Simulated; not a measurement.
# TiS2LiSe, PBE with spin-orbit coupling: a self-consistent calculation at fixed positions

Program: an electronic-structure code (development build), plane waves with its own PAW datasets. The cell is a crystal's, with a point defect. It was generated, and needn't be a real material.

## Input

Lengths are in Å, energies in eV and positions fractional. Keys for the starting density, mixing and convergence are left out.

```yaml
crystal:
  lattice:
    - [3.748106, 0.039102, -0.003949]
    - [-1.840189, 3.252139, -0.021822]
    - [-0.006604, -0.04595, 6.276438]
  atoms:
    - { symbol: Ti, position: [0.014164, 0.020434, 0.991497], spin: 1, spin_axis: [-0.00105, -0.00732, 0.99997] }
    - { symbol: S, position: [0.327171, 0.64661, 0.244353] }
    - { symbol: S, position: [0.689662, 0.34889, 0.757452] }
    - { symbol: Li, position: [0.990644, 0.988704, 0.494065] }
    - { symbol: Se, position: [0.338675, 0.712336, 0.593508] }
kpoints:
  mp_grid: { grid: [6, 6, 3], shift: [0.5, 0.0, 0.5] }
magnetization:
  noncollinear: true
  spin_orbit: true
scf:
  occupations: { method: fermi_dirac }
hamiltonian:
  pseudopotentials: { kind: paw_fr }
  xc: pbe
basis:
  ecutwfc: 420
```

## Result

- Free energy: -9977.3145 eV per cell, -1995.4629 eV per atom (its zero depends on the PAW datasets)
- Energy extrapolated to zero smearing: -9977.2492 eV per cell
- Valence electrons: 43
- k-points at the start of the run: 108
- Spin: spinor wavefunctions
- Total spin moment of the cell: about (0.0, 0.0, 0.1) μB

Electrons near each atom are the smooth valence density's integral over a sphere (radii in Å: Ti 1.40, S 1.32, Li 1.40, Se 1.40). The spheres may overlap, only waves up to 11 Å⁻¹ are summed, and the values aren't ionic charges. The spin moments are the program's own, under a smooth weight round each atom that overlaps its neighbours', so an atom can show some of a neighbour's spin and they needn't add up to the total.

| Atom | Electrons | Spin moment (x, y, z), μB |
|---|---|---|
| Ti 1 | 10.70 | 0.00, 0.00, 0.07 |
| S 2 | 5.47 | 0.00, 0.00, 0.00 |
| S 3 | 5.63 | 0.00, 0.00, 0.00 |
| Li 4 | 3.65 | 0.00, 0.00, 0.00 |
| Se 5 | 15.61 | 0.00, 0.00, 0.00 |

Long-wave Fourier components of the smooth valence density, as its integral over the cell times exp(-iG·r), in electrons:

| h k l | d, Å | Re | Im |
|---|---|---|---|
| 0 0 1 | 6.276 | -3.76 | 8.47 |
| 1 0 0 | 3.281 | 1.14 | -10.2 |
| 0 1 0 | 3.271 | 3.41 | 10.2 |
| 1 -1 0 | 3.223 | -1.15 | 8.51 |
| 0 0 2 | 3.138 | 8.10 | -9.34 |
| 1 0 -1 | 2.918 | 9.29 | 9.38 |
| 0 1 -1 | 2.918 | 8.78 | -8.77 |
| 1 0 1 | 2.897 | 10.3 | 4.29 |
| 0 1 1 | 2.883 | 5.29 | -10.7 |
| 1 -1 1 | 2.873 | 11.2 | -10.0 |
| 1 -1 -1 | 2.861 | 11.2 | -1.92 |
| 0 1 -2 | 2.281 | -0.23 | 0.18 |
| 1 0 -2 | 2.278 | 13.6 | -8.43 |
| 1 0 2 | 2.258 | -0.64 | 1.62 |

This state isn't known to be the ground state.
